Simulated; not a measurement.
# Os4Ga8, LDA: a self-consistent calculation at fixed positions

Program: an electronic-structure code (development build), plane waves with its own PAW datasets. The cell is a slab in vacuum. It was generated, and needn't be a real material.

## Input

Lengths are in Å, energies in eV and positions fractional. Keys for the starting density, mixing and convergence are left out.

```yaml
crystal:
  lattice:
    - [5.092946, 0.0, 0.0]
    - [-2.193798, -4.204889, 0.0]
    - [0.0, 0.0, 24.8694042]
  atoms:
    - { symbol: Os, position: [0.963366, 0.974865, 0.34178543] }
    - { symbol: Os, position: [0.012347, 0.561987, 0.52401468] }
    - { symbol: Os, position: [0.490829, 0.571628, 0.43196527] }
    - { symbol: Os, position: [0.435682, 0.023441, 0.60399212] }
    - { symbol: Ga, position: [0.977832, 0.068424, 0.45837614] }
    - { symbol: Ga, position: [0.960139, 0.533669, 0.62858662] }
    - { symbol: Ga, position: [0.026946, 0.568319, 0.40988625] }
    - { symbol: Ga, position: [0.948402, 0.04298, 0.5817593] }
    - { symbol: Ga, position: [0.465624, 0.052383, 0.49303588] }
    - { symbol: Ga, position: [0.433482, 0.558498, 0.65821457] }
    - { symbol: Ga, position: [0.513534, 0.04225, 0.37340183] }
    - { symbol: Ga, position: [0.433754, 0.537827, 0.55491367] }
kpoints:
  mp_grid: { grid: [4, 4, 1], shift: [0.5, 0.0, 0.0] }
magnetization:
  spin_polarized: false
scf:
  occupations: { method: gaussian, width: 0.2961 }
  lower_state_search: "off"
hamiltonian:
  pseudopotentials: { kind: paw }
  xc: lda
efield:
  axis: 3
  dipole_correction: true
basis:
  ecutwfc: 420
```

## Result

- Free energy: -74121.9073 eV per cell, -6176.8256 eV per atom (its zero depends on the PAW datasets)
- Energy extrapolated to zero smearing: -74121.7219 eV per cell
- Valence electrons: 168
- k-points at the start of the run: 8
- Spin: not polarised

Electrons near each atom are the smooth valence density's integral over a sphere (radii in Å: Os 1.40, Ga 1.40). The spheres may overlap, only waves up to 11 Å⁻¹ are summed, and the values aren't ionic charges.

| Atom | Electrons |
|---|---|
| Os 1 | 14.44 |
| Os 2 | 14.87 |
| Os 3 | 14.74 |
| Os 4 | 14.89 |
| Ga 5 | 12.25 |
| Ga 6 | 12.28 |
| Ga 7 | 12.31 |
| Ga 8 | 12.34 |
| Ga 9 | 12.24 |
| Ga 10 | 12.01 |
| Ga 11 | 12.08 |
| Ga 12 | 12.52 |

Long-wave Fourier components of the smooth valence density, as its integral over the cell times exp(-iG·r), in electrons:

| h k l | d, Å | Re | Im |
|---|---|---|---|
| 0 0 1 | 24.869 | -136 | 2.97 |
| 0 0 2 | 12.435 | 61.9 | -5.27 |
| 0 0 3 | 8.290 | 7.08 | 5.57 |
| 0 0 4 | 6.217 | -36.5 | -2.83 |
| 0 0 5 | 4.974 | 26.6 | -1.84 |
| 1 0 0 | 4.515 | 1.53 | -8.14 |
| 1 0 1 | 4.443 | 5.41 | -1.79 |
| 1 0 -1 | 4.443 | -7.79 | 16.5 |
| 1 0 2 | 4.244 | -7.06 | 2.63 |
| 1 0 -2 | 4.244 | 8.45 | -13.4 |
| 0 1 0 | 4.205 | 1.73 | 9.28 |
| 1 -1 0 | 4.193 | -4.96 | 7.48 |
| 0 1 1 | 4.146 | -1.17 | -25.2 |
| 0 1 -1 | 4.146 | 0.84 | 12.5 |

This state isn't known to be the ground state.
